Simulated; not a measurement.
# Rb3Se6Ge2Hg, a composed functional: a self-consistent calculation at fixed positions

Program: an electronic-structure code (development build), plane waves with its own PAW datasets. The cell is a crystal's, with a point defect. It was generated, and needn't be a real material.

## Input

Lengths are in Å, energies in eV and positions fractional. Keys for the starting density, mixing and convergence are left out.

```yaml
crystal:
  lattice:
    - [0.0402, 6.773849, -0.032703]
    - [6.749278, -3.347798, 0.005048]
    - [-1.234491, 3.41736, -7.977894]
  atoms:
    - { symbol: Rb, position: [0.829962, 0.440951, 0.823581] }
    - { symbol: Rb, position: [0.192773, 0.561498, 0.166991] }
    - { symbol: Se, position: [0.107907, 0.822674, 0.607847] }
    - { symbol: Se, position: [0.861043, 0.172043, 0.401365] }
    - { symbol: Ge, position: [0.07947, 0.052341, 0.822146] }
    - { symbol: Ge, position: [0.902309, 0.954392, 0.168448] }
    - { symbol: Se, position: [0.26411, 0.961562, 0.007774] }
    - { symbol: Se, position: [0.713602, 0.998363, 0.965018] }
    - { symbol: Rb, position: [0.590706, 0.809579, 0.631273] }
    - { symbol: Hg, position: [0.401261, 0.202523, 0.377477] }
    - { symbol: Se, position: [0.304552, 0.367286, 0.76647] }
    - { symbol: Se, position: [0.665406, 0.626988, 0.207139] }
kpoints:
  mp_grid: { grid: [3, 3, 3], shift: [0.5, 0.5, 0.0] }
magnetization:
  spin_polarized: false
scf:
  occupations: { method: gaussian, width: 0.0104 }
  lower_state_search: "off"
hamiltonian:
  pseudopotentials: { kind: paw }
  xc: { exchange: r2scan, correlation: pbesol }
basis:
  ecutwfc: 500
```

## Result

- Free energy: -65224.5051 eV per cell, -5435.3754 eV per atom (its zero depends on the PAW datasets)
- Energy extrapolated to zero smearing: -65224.5049 eV per cell
- Valence electrons: 171
- k-points at the start of the run: 14
- Spin: not polarised

Electrons near each atom are the smooth valence density's integral over a sphere (radii in Å: Rb 1.40, Se 1.40, Ge 1.40, Hg 1.40). The spheres may overlap, only waves up to 11 Å⁻¹ are summed, and the values aren't ionic charges.

| Atom | Electrons |
|---|---|
| Rb 1 | 7.48 |
| Rb 2 | 7.48 |
| Se 3 | 15.24 |
| Se 4 | 15.11 |
| Ge 5 | 13.44 |
| Ge 6 | 13.21 |
| Se 7 | 15.12 |
| Se 8 | 15.22 |
| Rb 9 | 7.51 |
| Hg 10 | 18.37 |
| Se 11 | 15.14 |
| Se 12 | 15.11 |

Long-wave Fourier components of the smooth valence density, as its integral over the cell times exp(-iG·r), in electrons:

| h k l | d, Å | Re | Im |
|---|---|---|---|
| 0 0 1 | 7.963 | 12.1 | -2.92 |
| 0 1 0 | 6.688 | 40.5 | -7.09 |
| 1 0 0 | 5.796 | 10.4 | -5.00 |
| 1 -1 1 | 5.774 | 6.92 | 6.25 |
| 1 0 1 | 5.563 | 27.5 | 15.0 |
| 0 1 -1 | 5.561 | 12.9 | 12.1 |
| 1 -1 0 | 5.485 | 31.2 | -5.37 |
| 0 1 1 | 4.772 | 12.7 | 13.3 |
| 1 -1 2 | 4.142 | -40.6 | -6.56 |
| 1 0 -1 | 4.125 | -20.7 | -5.57 |
| 0 0 2 | 3.982 | -10.9 | 8.31 |
| 1 0 2 | 3.881 | -4.91 | -6.30 |
| 1 -1 -1 | 3.834 | 4.49 | 9.60 |
| 1 1 0 | 3.753 | 10.5 | 7.74 |

This state isn't known to be the ground state.
